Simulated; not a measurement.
# ReSr2O6Ca, r2SCAN: a self-consistent calculation at fixed positions

Program: an electronic-structure code (development build), plane waves with its own PAW datasets. The cell is a known structure type with other elements put in, then strained and with its atoms displaced. It was generated, and needn't be a real material.

## Input

Lengths are in Å, energies in eV and positions fractional. Keys for the starting density, mixing and convergence are left out.

```yaml
crystal:
  lattice:
    - [0.040847, 5.811679, 0.057312]
    - [5.915001, 0.040847, 0.078343]
    - [2.922284, 2.885559, -4.180419]
  atoms:
    - { symbol: Re, position: [0.002429, 0.002537, 0.995643] }
    - { symbol: Sr, position: [0.74877, 0.254108, 0.502683] }
    - { symbol: Sr, position: [0.246311, 0.751015, 0.505095] }
    - { symbol: O, position: [0.250888, 0.210139, 0.998713] }
    - { symbol: O, position: [0.217871, 0.742485, 0.995553] }
    - { symbol: O, position: [0.747052, 0.793672, 0.993955] }
    - { symbol: O, position: [0.785717, 0.252649, 0.00222] }
    - { symbol: O, position: [0.232157, 0.231736, 0.537598] }
    - { symbol: O, position: [0.768068, 0.766486, 0.458424] }
    - { symbol: Ca, position: [0.497139, 0.503316, 0.999562] }
kpoints:
  mp_grid: { grid: [4, 4, 4], shift: [0.0, 0.0, 0.0] }
magnetization:
  spin_polarized: false
scf:
  occupations: { method: fermi_dirac }
  lower_state_search: "off"
hamiltonian:
  pseudopotentials: { kind: paw }
  xc: r2scan
basis:
  ecutwfc: 500
```

## Result

- Free energy: -23235.4137 eV per cell, -2323.5414 eV per atom (its zero depends on the PAW datasets)
- Energy extrapolated to zero smearing: -23235.3394 eV per cell
- Valence electrons: 81
- k-points at the start of the run: 36
- Spin: not polarised

Electrons near each atom are the smooth valence density's integral over a sphere (radii in Å: Re 1.40, Sr 1.40, O 0.95, Ca 1.40). The spheres may overlap, only waves up to 11 Å⁻¹ are summed, and the values aren't ionic charges.

| Atom | Electrons |
|---|---|
| Re 1 | 14.39 |
| Sr 2 | 7.92 |
| Sr 3 | 7.92 |
| O 4 | 5.73 |
| O 5 | 5.73 |
| O 6 | 5.72 |
| O 7 | 5.73 |
| O 8 | 5.72 |
| O 9 | 5.71 |
| Ca 10 | 8.88 |

Long-wave Fourier components of the smooth valence density, as its integral over the cell times exp(-iG·r), in electrons:

| h k l | d, Å | Re | Im |
|---|---|---|---|
| 0 1 0 | 4.913 | 7.24 | -0.02 |
| 1 0 0 | 4.839 | 7.16 | -0.32 |
| 0 1 1 | 4.794 | 7.25 | 0.32 |
| 1 0 1 | 4.753 | 7.29 | -0.03 |
| 0 0 1 | 4.247 | 16.0 | 0.82 |
| 1 1 1 | 4.173 | 15.5 | 0.40 |
| 1 -1 0 | 4.117 | 15.2 | 0.28 |
| 1 1 0 | 3.026 | 14.1 | -0.23 |
| 1 -1 1 | 2.963 | 13.5 | 1.00 |
| 0 2 1 | 2.957 | 14.7 | -0.89 |
| 1 -1 -1 | 2.949 | 13.5 | 0.93 |
| 1 1 2 | 2.929 | 13.5 | -0.71 |
| 2 0 1 | 2.905 | 14.1 | 0.15 |
| 0 1 -1 | 2.580 | 1.17 | -0.24 |

This state isn't known to be the ground state.
